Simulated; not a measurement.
# AgBr2, PBE: a self-consistent calculation at fixed positions

Program: an electronic-structure code (development build), plane waves with its own PAW datasets. The cell is a known structure type with other elements put in, then strained and with its atoms displaced. It was generated, and needn't be a real material.

## Input

Lengths are in Å, energies in eV and positions fractional. Keys for the starting density, mixing and convergence are left out.

```yaml
crystal:
  lattice:
    - [1.981564, 3.460036, -0.197539]
    - [-1.939487, 3.435743, -0.03974]
    - [-0.262642, -2.514427, 6.079244]
  atoms:
    - { symbol: Ag, position: [0.008653, 0.011348, 0.010291] }
    - { symbol: Br, position: [0.236378, 0.25334, 0.74151] }
    - { symbol: Br, position: [0.757978, 0.747511, 0.251629] }
kpoints:
  mp_grid: { grid: [6, 5, 3], shift: [0.5, 0.0, 0.0] }
magnetization:
  spin_polarized: false
scf:
  occupations: { method: gaussian, width: 0.0342 }
  lower_state_search: "off"
hamiltonian:
  pseudopotentials: { kind: paw }
  xc: pbe
basis:
  ecutwfc: 420
```

## Result

- Free energy: -13157.4202 eV per cell, -4385.8067 eV per atom (its zero depends on the PAW datasets)
- Energy extrapolated to zero smearing: -13157.4189 eV per cell
- Valence electrons: 33
- k-points at the start of the run: 45
- Spin: not polarised

Electrons near each atom are the smooth valence density's integral over a sphere (radii in Å: Ag 1.40, Br 1.40). The spheres may overlap, only waves up to 11 Å⁻¹ are summed, and the values aren't ionic charges.

| Atom | Electrons |
|---|---|
| Ag 1 | 17.94 |
| Br 2 | 5.97 |
| Br 3 | 6.02 |

Long-wave Fourier components of the smooth valence density, as its integral over the cell times exp(-iG·r), in electrons:

| h k l | d, Å | Re | Im |
|---|---|---|---|
| 0 0 1 | 5.975 | 16.5 | -1.08 |
| 1 1 -1 | 3.424 | 13.6 | -0.83 |
| 0 1 0 | 3.352 | 13.4 | -0.96 |
| 1 0 -1 | 3.307 | 6.77 | 0.16 |
| 1 0 0 | 3.289 | 13.8 | -0.72 |
| 1 1 0 | 3.140 | 6.79 | -1.73 |
| 0 1 -1 | 3.133 | 6.88 | 0.06 |
| 0 0 2 | 2.987 | 6.90 | -1.87 |
| 1 1 -2 | 2.826 | 17.0 | -0.09 |
| 0 1 1 | 2.751 | 16.4 | -1.52 |
| 1 0 -2 | 2.612 | 11.2 | 0.84 |
| 1 0 1 | 2.587 | 15.2 | -1.18 |
| 0 1 -2 | 2.420 | 10.7 | 0.60 |
| 1 1 1 | 2.401 | 10.4 | -1.98 |

This state isn't known to be the ground state.
